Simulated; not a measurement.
# O10Sr2CsTa3, a composed functional: a self-consistent calculation at fixed positions

Program: an electronic-structure code (development build), plane waves with its own PAW datasets. The cell matches entry 1526809 of the Crystallography Open Database, at 1.000 times its volume per atom.

## Input

Lengths are in Å, energies in eV and positions fractional. Keys for the starting density, mixing and convergence are left out.

```yaml
crystal:
  lattice:
    - [3.899, 0.0, 0.0]
    - [0.0, 3.899, 0.0]
    - [0.0, 0.0, 15.5359]
  atoms:
    - { symbol: O, position: [0.0, 0.5, 0.257] }
    - { symbol: O, position: [0.5, 0.0, 0.257] }
    - { symbol: O, position: [0.0, 0.5, 0.743] }
    - { symbol: O, position: [0.5, 0.0, 0.743] }
    - { symbol: Sr, position: [0.5, 0.5, 0.1442] }
    - { symbol: Sr, position: [0.5, 0.5, 0.8558] }
    - { symbol: O, position: [0.0, 0.0, 0.396] }
    - { symbol: O, position: [0.0, 0.0, 0.604] }
    - { symbol: Cs, position: [0.5, 0.5, 0.5] }
    - { symbol: Ta, position: [0.0, 0.0, 0.2832] }
    - { symbol: Ta, position: [0.0, 0.0, 0.7168] }
    - { symbol: O, position: [0.0, 0.0, 0.128] }
    - { symbol: O, position: [0.0, 0.0, 0.872] }
    - { symbol: O, position: [0.0, 0.5, 0.0] }
    - { symbol: O, position: [0.5, 0.0, 0.0] }
    - { symbol: Ta, position: [0.0, 0.0, 0.0] }
kpoints:
  mp_grid: { grid: [5, 5, 2], shift: [0.5, 0.5, 0.5] }
magnetization:
  spin_polarized: false
scf:
  occupations: { method: cold, width: 0.0199 }
  lower_state_search: "off"
hamiltonian:
  pseudopotentials: { kind: paw }
  xc:
    exchange: { pbe: { weight: 1.0, kappa: 0.615, mu: 0.1398 } }
    correlation: pbe
basis:
  ecutwfc: 420
```

## Result

- Free energy: -47644.2098 eV per cell, -2977.7631 eV per atom (its zero depends on the PAW datasets)
- Energy extrapolated to zero smearing: -47644.2098 eV per cell
- Valence electrons: 128
- k-points at the start of the run: 6
- Spin: not polarised

Electrons near each atom are the smooth valence density's integral over a sphere (radii in Å: O 0.95, Sr 1.40, Cs 1.40, Ta 1.40). The spheres may overlap, only waves up to 11 Å⁻¹ are summed, and the values aren't ionic charges.

| Atom | Electrons |
|---|---|
| O 1 | 5.78 |
| O 2 | 5.78 |
| O 3 | 5.78 |
| O 4 | 5.78 |
| Sr 5 | 8.06 |
| Sr 6 | 8.06 |
| O 7 | 5.75 |
| O 8 | 5.75 |
| Cs 9 | 6.68 |
| Ta 10 | 12.20 |
| Ta 11 | 12.20 |
| O 12 | 5.69 |
| O 13 | 5.69 |
| O 14 | 5.81 |
| O 15 | 5.81 |
| Ta 16 | 12.17 |

Long-wave Fourier components of the smooth valence density, as its integral over the cell times exp(-iG·r), in electrons:

| h k l | d, Å | Re | Im |
|---|---|---|---|
| 0 0 1 | 15.536 | 20.3 | 0.00 |
| 0 0 2 | 7.768 | -15.1 | 0.00 |
| 0 0 3 | 5.179 | 11.8 | 0.00 |
| 0 1 0 | 3.899 | 28.7 | 0.00 |
| 1 0 0 | 3.899 | 28.7 | 0.00 |
| 0 0 4 | 3.884 | 24.2 | 0.00 |
| 0 1 1 | 3.782 | 0.79 | 0.00 |
| 0 1 -1 | 3.782 | 0.79 | 0.00 |
| 1 0 1 | 3.782 | 0.79 | 0.00 |
| 1 0 -1 | 3.782 | 0.79 | 0.00 |
| 0 1 2 | 3.485 | -5.22 | 0.00 |
| 0 1 -2 | 3.485 | -5.22 | 0.00 |
| 1 0 2 | 3.485 | -5.22 | 0.00 |
| 1 0 -2 | 3.485 | -5.22 | 0.00 |

This state isn't known to be the ground state.
